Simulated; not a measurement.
# B2Pd4, r2SCAN: a self-consistent calculation at fixed positions

Program: an electronic-structure code (development build), plane waves with its own PAW datasets. The cell is a known structure type with other elements put in, at an estimated volume. It was generated, and needn't be a real material.

## Input

Lengths are in Å, energies in eV and positions fractional. Keys for the starting density, mixing and convergence are left out.

```yaml
crystal:
  lattice:
    - [0.0, 5.31005447, 0.0]
    - [4.85725971, 0.0, 0.0]
    - [2.42862985, 2.65502773, -4.30155565]
  atoms:
    - { symbol: B, position: [0.25, 0.0, 0.0] }
    - { symbol: B, position: [0.75, 0.0, 0.0] }
    - { symbol: Pd, position: [0.11, 0.319, 0.78] }
    - { symbol: Pd, position: [0.61, 0.901, 0.78] }
    - { symbol: Pd, position: [0.39, 0.099, 0.22] }
    - { symbol: Pd, position: [0.89, 0.681, 0.22] }
kpoints:
  mp_grid: { grid: [4, 4, 4], shift: [0.0, 0.0, 0.5] }
magnetization:
  spin_polarized: false
scf:
  occupations: { method: fermi_dirac }
  lower_state_search: "off"
hamiltonian:
  pseudopotentials: { kind: paw }
  xc: r2scan
basis:
  ecutwfc: 500
```

## Result

- Free energy: -28253.1308 eV per cell, -4708.8551 eV per atom (its zero depends on the PAW datasets)
- Energy extrapolated to zero smearing: -28253.0913 eV per cell
- Valence electrons: 78
- k-points at the start of the run: 17
- Spin: not polarised

Electrons near each atom are the smooth valence density's integral over a sphere (radii in Å: B 1.15, Pd 1.40). The spheres may overlap, only waves up to 11 Å⁻¹ are summed, and the values aren't ionic charges.

| Atom | Electrons |
|---|---|
| B 1 | 3.65 |
| B 2 | 3.65 |
| Pd 3 | 17.48 |
| Pd 4 | 17.48 |
| Pd 5 | 17.48 |
| Pd 6 | 17.48 |

Long-wave Fourier components of the smooth valence density, as its integral over the cell times exp(-iG·r), in electrons:

| h k l | d, Å | Re | Im |
|---|---|---|---|
| 0 0 1 | 4.302 | 15.0 | 0.00 |
| 0 1 1 | 4.230 | 15.3 | 0.00 |
| 0 1 0 | 4.230 | 15.3 | 0.00 |
| 1 -1 -1 | 2.753 | 40.9 | 0.00 |
| 1 1 0 | 2.753 | -40.9 | 0.00 |
| 1 1 2 | 2.753 | 40.9 | 0.00 |
| 1 -1 1 | 2.753 | -40.9 | 0.00 |
| 2 0 1 | 2.655 | 39.8 | 0.00 |
| 0 1 2 | 2.469 | -3.12 | 0.00 |
| 0 1 -1 | 2.469 | -3.12 | 0.00 |
| 0 2 1 | 2.429 | -31.2 | 0.00 |
| 2 0 0 | 2.259 | 5.22 | 0.00 |
| 2 0 2 | 2.259 | 5.22 | 0.00 |
| 2 1 1 | 2.249 | 5.53 | 0.00 |

This state isn't known to be the ground state.
